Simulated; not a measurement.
# N, a composed functional: a self-consistent calculation at fixed positions

Program: an electronic-structure code (development build), plane waves with its own PAW datasets. The system is an isolated atom, molecule or cluster in a periodic box.

## Input

Lengths are in Å, energies in eV and positions fractional. Keys for the starting density, mixing and convergence are left out.

```yaml
crystal:
  lattice:
    - [7.008079, 0.0, 0.0]
    - [0.0, 7.008079, 0.0]
    - [0.0, 0.0, 7.008079]
  atoms:
    - { symbol: "N", position: [0.5, 0.5, 0.5], spin: 3.0 }
kpoints:
  mp_grid: { grid: [1, 1, 1], shift: [0.0, 0.0, 0.0] }
magnetization:
  spin_polarized: true
scf:
  occupations: { method: fermi_dirac }
hamiltonian:
  pseudopotentials: { kind: paw }
  xc: { exchange: r2scan, correlation: pbe }
basis:
  ecutwfc: 500
```

## Result

- Free energy: -379.9625 eV per cell, -379.9625 eV per atom (its zero depends on the PAW datasets)
- Energy extrapolated to zero smearing: -379.9625 eV per cell
- Valence electrons: 5
- k-points at the start of the run: 1
- Spin: collinear
- Total spin moment of the cell: about 3.0 μB

Electrons near each atom are the smooth valence density's integral over a sphere (radii in Å: N 1.02). The spheres may overlap, only waves up to 11 Å⁻¹ are summed, and the values aren't ionic charges. The spin moments are the program's own, from other spheres that don't overlap.

| Atom | Electrons | Spin moment, μB |
|---|---|---|
| N 1 | 4.07 | 3.00 |

Long-wave Fourier components of the smooth valence density, as its integral over the cell times exp(-iG·r), in electrons:

| h k l | d, Å | Re | Im |
|---|---|---|---|
| 0 0 1 | 7.008 | -4.58 | 0.00 |
| 0 1 0 | 7.008 | -4.58 | 0.00 |
| 1 0 0 | 7.008 | -4.58 | 0.00 |
| 0 1 1 | 4.955 | 4.20 | 0.00 |
| 0 1 -1 | 4.955 | 4.20 | 0.00 |
| 1 0 1 | 4.955 | 4.20 | 0.00 |
| 1 0 -1 | 4.955 | 4.20 | 0.00 |
| 1 1 0 | 4.955 | 4.20 | 0.00 |
| 1 -1 0 | 4.955 | 4.20 | 0.00 |
| 1 1 1 | 4.046 | -3.86 | 0.00 |
| 1 1 -1 | 4.046 | -3.86 | 0.00 |
| 1 -1 1 | 4.046 | -3.86 | 0.00 |
| 1 -1 -1 | 4.046 | -3.86 | 0.00 |
| 0 0 2 | 3.504 | 3.56 | 0.00 |

This state isn't known to be the ground state.
